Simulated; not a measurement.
# ScN, a composed functional: a self-consistent calculation at fixed positions

Program: an electronic-structure code (development build), plane waves with its own PAW datasets. The cell matches entry 1011317 of the Crystallography Open Database, at 0.966 times its volume per atom.

## Input

Lengths are in Å, energies in eV and positions fractional. Keys for the starting density, mixing and convergence are left out.

```yaml
crystal:
  lattice:
    - [0.0, 2.1943989, 2.1943989]
    - [2.1943989, 0.0, 2.1943989]
    - [2.1943989, 2.1943989, 0.0]
  atoms:
    - { symbol: Sc, position: [0.0, 0.0, 0.0] }
    - { symbol: "N", position: [0.5, 0.5, 0.5] }
kpoints:
  mp_grid: { grid: [7, 7, 7], shift: [0.0, 0.0, 0.0] }
magnetization:
  spin_polarized: false
scf:
  occupations: { method: fermi_dirac }
  lower_state_search: "off"
hamiltonian:
  pseudopotentials: { kind: paw }
  xc:
    exchange: { pbe: { weight: 1.0, kappa: 0.498, mu: 0.1679 } }
    correlation: pbesol
basis:
  ecutwfc: 420
```

## Result

- Free energy: -2506.3684 eV per cell, -1253.1842 eV per atom (its zero depends on the PAW datasets)
- Energy extrapolated to zero smearing: -2506.3664 eV per cell
- Valence electrons: 16
- k-points at the start of the run: 20
- Spin: not polarised

Electrons near each atom are the smooth valence density's integral over a sphere (radii in Å: Sc 1.40, N 1.02). The spheres may overlap, only waves up to 11 Å⁻¹ are summed, and the values aren't ionic charges.

| Atom | Electrons |
|---|---|
| Sc 1 | 10.21 |
| N 2 | 4.98 |

Long-wave Fourier components of the smooth valence density, as its integral over the cell times exp(-iG·r), in electrons:

| h k l | d, Å | Re | Im |
|---|---|---|---|
| 0 0 1 | 2.534 | 2.47 | 0.00 |
| 0 1 0 | 2.534 | 2.47 | 0.00 |
| 1 0 0 | 2.534 | 2.47 | 0.00 |
| 1 1 1 | 2.534 | 2.47 | 0.00 |
| 0 1 1 | 2.194 | 7.09 | 0.00 |
| 1 0 1 | 2.194 | 7.09 | 0.00 |
| 1 1 0 | 2.194 | 7.09 | 0.00 |
| 0 1 -1 | 1.552 | 3.69 | 0.00 |
| 1 0 -1 | 1.552 | 3.69 | 0.00 |
| 1 1 2 | 1.552 | 3.69 | 0.00 |
| 1 2 1 | 1.552 | 3.69 | 0.00 |
| 1 -1 0 | 1.552 | 3.69 | 0.00 |
| 2 1 1 | 1.552 | 3.69 | 0.00 |
| 0 1 2 | 1.323 | 1.03 | 0.00 |

This state isn't known to be the ground state.
